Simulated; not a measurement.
# ReBa2O6Ca, PBE: a self-consistent calculation at fixed positions

Program: an electronic-structure code (development build), plane waves with its own PAW datasets. The cell is strained, with displaced atoms. It was generated, and needn't be a real material.

## Input

Lengths are in Å, energies in eV and positions fractional. Keys for the starting density, mixing and convergence are left out.

```yaml
crystal:
  lattice:
    - [0.008272, 5.919743, -0.006451]
    - [5.901809, 0.008272, 0.013966]
    - [2.945121, 2.968589, -4.187272]
  atoms:
    - { symbol: Re, position: [0.993732, 0.999104, 0.999789] }
    - { symbol: Ba, position: [0.747702, 0.250418, 0.526044] }
    - { symbol: Ba, position: [0.268634, 0.732441, 0.478063] }
    - { symbol: O, position: [0.279778, 0.218075, 0.974787] }
    - { symbol: O, position: [0.17931, 0.72798, 0.008413] }
    - { symbol: O, position: [0.738024, 0.790925, 0.964339] }
    - { symbol: O, position: [0.774613, 0.248418, 0.989325] }
    - { symbol: O, position: [0.206152, 0.223257, 0.570799] }
    - { symbol: O, position: [0.786035, 0.718474, 0.473143] }
    - { symbol: Ca, position: [0.520957, 0.553832, 0.942533] }
kpoints:
  mp_grid: { grid: [4, 4, 4], shift: [0.0, 0.0, 0.5] }
magnetization:
  spin_polarized: false
scf:
  occupations: { method: fermi_dirac }
  lower_state_search: "off"
hamiltonian:
  pseudopotentials: { kind: paw }
  xc: pbe
basis:
  ecutwfc: 420
```

## Result

- Free energy: -27997.4260 eV per cell, -2799.7426 eV per atom (its zero depends on the PAW datasets)
- Energy extrapolated to zero smearing: -27997.3430 eV per cell
- Valence electrons: 81
- k-points at the start of the run: 32
- Spin: not polarised

Electrons near each atom are the smooth valence density's integral over a sphere (radii in Å: Re 1.40, Ba 1.40, O 0.95, Ca 1.40). The spheres may overlap, only waves up to 11 Å⁻¹ are summed, and the values aren't ionic charges.

| Atom | Electrons |
|---|---|
| Re 1 | 14.41 |
| Ba 2 | 7.42 |
| Ba 3 | 7.38 |
| O 4 | 5.65 |
| O 5 | 5.72 |
| O 6 | 5.71 |
| O 7 | 5.67 |
| O 8 | 5.77 |
| O 9 | 5.74 |
| Ca 10 | 9.15 |

Long-wave Fourier components of the smooth valence density, as the integral over the cell of the density times exp(-iG·r), in electrons:

| h k l | d, Å | Re | Im |
|---|---|---|---|
| 1 0 1 | 4.840 | 4.13 | -1.19 |
| 0 1 0 | 4.836 | 4.97 | 2.45 |
| 1 0 0 | 4.830 | 7.34 | 2.19 |
| 0 1 1 | 4.815 | 11.7 | 0.50 |
| 0 0 1 | 4.191 | 17.3 | 6.16 |
| 1 1 1 | 4.185 | 16.4 | 1.69 |
| 1 -1 0 | 4.174 | 16.3 | 0.34 |
| 1 -1 1 | 2.965 | 10.2 | 5.87 |
| 1 1 0 | 2.964 | 10.3 | -1.42 |
| 2 0 1 | 2.960 | 12.9 | -3.36 |
| 1 1 2 | 2.959 | 11.3 | 1.57 |
| 0 2 1 | 2.951 | 10.9 | -1.60 |
| 1 -1 -1 | 2.950 | 12.0 | -3.43 |
| 0 1 -1 | 2.530 | 1.25 | 1.92 |

This state isn't known to be the ground state.
